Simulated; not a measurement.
# YbFSi5, BLYP: a self-consistent calculation at fixed positions

Program: an electronic-structure code (development build), plane waves with its own PAW datasets. The cell is a known structure type with other elements put in, at an estimated volume. It was generated, and needn't be a real material.

## Input

Lengths are in Å, energies in eV and positions fractional. Keys for the starting density, mixing and convergence are left out.

```yaml
crystal:
  lattice:
    - [4.055125, 0.0, 0.0]
    - [0.0, 4.055125, 0.0]
    - [0.0, 0.0, 6.51046]
  atoms:
    - { symbol: Yb, position: [0.0, 0.0, 0.0] }
    - { symbol: F, position: [0.0, 0.0, 0.5] }
    - { symbol: Si, position: [0.5, 0.5, 0.0] }
    - { symbol: Si, position: [0.5, 0.0, 0.30735] }
    - { symbol: Si, position: [0.0, 0.5, 0.30735] }
    - { symbol: Si, position: [0.5, 0.0, 0.69265] }
    - { symbol: Si, position: [0.0, 0.5, 0.69265] }
kpoints:
  mp_grid: { grid: [5, 5, 3], shift: [0.5, 0.5, 0.5] }
magnetization:
  spin_polarized: false
scf:
  occupations: { method: fermi_dirac }
  lower_state_search: "off"
hamiltonian:
  pseudopotentials: { kind: paw }
  xc: blyp
basis:
  ecutwfc: 420
```

## Result

- Free energy: -17821.5386 eV per cell, -2545.9341 eV per atom (its zero depends on the PAW datasets)
- Energy extrapolated to zero smearing: -17821.4879 eV per cell
- Valence electrons: 51
- k-points at the start of the run: 12
- Spin: not polarised

Electrons near each atom are the smooth valence density's integral over a sphere (radii in Å: Yb 1.40, F 0.96, Si 1.40). The spheres may overlap, only waves up to 11 Å⁻¹ are summed, and the values aren't ionic charges.

| Atom | Electrons |
|---|---|
| Yb 1 | 22.43 |
| F 2 | 6.77 |
| Si 3 | 3.28 |
| Si 4 | 3.24 |
| Si 5 | 3.24 |
| Si 6 | 3.24 |
| Si 7 | 3.24 |

Long-wave Fourier components of the smooth valence density, as its integral over the cell times exp(-iG·r), in electrons:

| h k l | d, Å | Re | Im |
|---|---|---|---|
| 0 0 1 | 6.511 | 13.9 | 0.00 |
| 0 1 0 | 4.055 | 23.2 | 0.00 |
| 1 0 0 | 4.055 | 23.2 | 0.00 |
| 0 1 1 | 3.442 | 10.5 | 0.00 |
| 0 1 -1 | 3.442 | 10.5 | 0.00 |
| 1 0 1 | 3.442 | 10.5 | 0.00 |
| 1 0 -1 | 3.442 | 10.5 | 0.00 |
| 0 0 2 | 3.255 | 20.2 | 0.00 |
| 1 1 0 | 2.867 | 18.5 | 0.00 |
| 1 -1 0 | 2.867 | 18.5 | 0.00 |
| 1 1 1 | 2.624 | 11.6 | 0.00 |
| 1 1 -1 | 2.624 | 11.6 | 0.00 |
| 1 -1 1 | 2.624 | 11.6 | 0.00 |
| 1 -1 -1 | 2.624 | 11.6 | 0.00 |

This state isn't known to be the ground state.
